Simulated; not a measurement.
# Ag4C4, PBE with spin-orbit coupling: a self-consistent calculation at fixed positions

Program: an electronic-structure code (development build), plane waves with its own PAW datasets. The cell is a known structure type with other elements put in, at an estimated volume. It was generated, and needn't be a real material.

## Input

Lengths are in Å, energies in eV and positions fractional. Keys for the starting density, mixing and convergence are left out.

```yaml
crystal:
  lattice:
    - [-6.950375, 0.0, 0.0]
    - [0.0, -3.640625, 5.026726]
    - [0.0, 3.640625, 5.026726]
  atoms:
    - { symbol: Ag, position: [0.875, 0.875, 0.875] }
    - { symbol: Ag, position: [0.625, 0.375, 0.375] }
    - { symbol: Ag, position: [0.375, 0.625, 0.625] }
    - { symbol: Ag, position: [0.125, 0.125, 0.125] }
    - { symbol: C, position: [0.75, 0.875, 0.375] }
    - { symbol: C, position: [0.25, 0.625, 0.125] }
    - { symbol: C, position: [0.25, 0.125, 0.625] }
    - { symbol: C, position: [0.75, 0.375, 0.875] }
kpoints:
  mp_grid: { grid: [3, 3, 3], shift: [0.0, 0.5, 0.5] }
magnetization:
  noncollinear: true
  spin_orbit: true
scf:
  occupations: { method: fermi_dirac }
hamiltonian:
  pseudopotentials: { kind: paw_fr }
  xc: pbe
basis:
  ecutwfc: 420
```

## Result

- Free energy: -31343.7601 eV per cell, -3917.9700 eV per atom (its zero depends on the PAW datasets)
- Energy extrapolated to zero smearing: -31343.5737 eV per cell
- Valence electrons: 92
- k-points at the start of the run: 8
- Spin: spinor wavefunctions, with every site's spin moment under 0.01 μB

Electrons near each atom are the smooth valence density's integral over a sphere (radii in Å: Ag 1.40, C 1.06). The spheres may overlap, only waves up to 11 Å⁻¹ are summed, and the values aren't ionic charges.

| Atom | Electrons |
|---|---|
| Ag 1 | 17.68 |
| Ag 2 | 17.68 |
| Ag 3 | 17.68 |
| Ag 4 | 17.68 |
| C 5 | 2.87 |
| C 6 | 2.87 |
| C 7 | 2.87 |
| C 8 | 2.87 |

Long-wave Fourier components of the smooth valence density, as its integral over the cell times exp(-iG·r), in electrons:

| h k l | d, Å | Re | Im |
|---|---|---|---|
| 0 1 1 | 5.027 | 0.07 | 0.00 |
| 1 0 1 | 4.497 | 31.1 | 0.00 |
| 1 0 -1 | 4.497 | 31.1 | 0.00 |
| 1 1 0 | 4.497 | 31.1 | 0.00 |
| 1 -1 0 | 4.497 | 31.1 | 0.00 |
| 1 1 1 | 4.073 | -30.9 | 0.00 |
| 1 -1 -1 | 4.073 | 30.9 | 0.00 |
| 0 1 -1 | 3.641 | 46.5 | 0.00 |
| 2 0 0 | 3.475 | -9.79 | 0.00 |
| 2 0 1 | 2.994 | -35.6 | 0.00 |
| 2 0 -1 | 2.994 | 35.6 | 0.00 |
| 2 1 0 | 2.994 | -35.6 | 0.00 |
| 2 -1 0 | 2.994 | 35.6 | 0.00 |
| 0 0 2 | 2.949 | 0.07 | 0.00 |

A later search on this cell and these settings reached a state 163 meV per atom lower, so the state above isn't the ground state.
